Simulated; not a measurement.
# Cr2N2, r2SCAN +U: a self-consistent calculation at fixed positions

Program: an electronic-structure code (development build), plane waves with its own PAW datasets. The cell matches entry 1008956 of the Crystallography Open Database, at 1.003 times its volume per atom.

## Input

Lengths are in Å, energies in eV and positions fractional. Keys for the starting density, mixing and convergence are left out.

```yaml
crystal:
  lattice:
    - [2.076086, 4.152172, 2.076086]
    - [2.076086, 0.0, 2.076086]
    - [-2.076086, 0.0, 2.076086]
  atoms:
    - { symbol: Cr, position: [0.0, 0.0, 0.0], spin: 3.0 }
    - { symbol: Cr, position: [0.5, 0.0, 0.5], spin: 3.0 }
    - { symbol: "N", position: [0.0, 0.5, 0.5] }
    - { symbol: "N", position: [0.5, 0.5, 0.0] }
kpoints:
  mp_grid: { grid: [4, 7, 6], shift: [0.0, 0.5, 0.0] }
magnetization:
  spin_polarized: true
scf:
  occupations: { method: fermi_dirac }
hamiltonian:
  pseudopotentials: { kind: paw }
  xc: r2scan
  hubbard:
    projectors: all-electron-ortho-atomic
    sites: [{ species: Cr, l: d, u_eff: 1.49 }]
basis:
  ecutwfc: 500
```

## Result

- Free energy: -7536.4989 eV per cell, -1884.1247 eV per atom (its zero depends on the PAW datasets)
- Energy extrapolated to zero smearing: -7536.4985 eV per cell
- Valence electrons: 38
- k-points at the start of the run: 86 (the crystal's symmetry wasn't imposed)
- Spin: collinear
- Total spin moment of the cell: about 0.0 μB

Electrons near each atom are the smooth valence density's integral over a sphere (radii in Å: Cr 1.40, N 1.02). The spheres may overlap, only waves up to 11 Å⁻¹ are summed, and the values aren't ionic charges. The spin moments are the program's own, from other spheres that don't overlap.

| Atom | Electrons | Spin moment, μB |
|---|---|---|
| Cr 1 | 13.97 | -2.40 |
| Cr 2 | 13.97 | 2.40 |
| N 3 | 5.11 | -0.02 |
| N 4 | 5.11 | 0.02 |

Long-wave Fourier components of the smooth valence density, as its integral over the cell times exp(-iG·r), in electrons:

| h k l | d, Å | Re | Im |
|---|---|---|---|
| 2 1 0 | 2.397 | 10.2 | 0.00 |
| 0 1 0 | 2.397 | 10.2 | 0.00 |
| 1 0 1 | 2.397 | 10.2 | 0.00 |
| 1 0 -1 | 2.397 | 10.2 | 0.00 |
| 1 1 1 | 2.076 | 18.3 | 0.00 |
| 1 1 -1 | 2.076 | 18.3 | 0.00 |
| 2 0 0 | 2.076 | 18.3 | 0.00 |
| 0 0 2 | 1.468 | 10.6 | 0.00 |
| 1 -1 1 | 1.468 | 10.6 | 0.00 |
| 1 -1 -1 | 1.468 | 10.6 | 0.00 |
| 2 2 0 | 1.468 | 10.6 | 0.00 |
| 3 1 1 | 1.468 | 10.6 | 0.00 |
| 3 1 -1 | 1.468 | 10.6 | 0.00 |
| 0 1 2 | 1.252 | 5.22 | 0.00 |

This state isn't known to be the ground state.
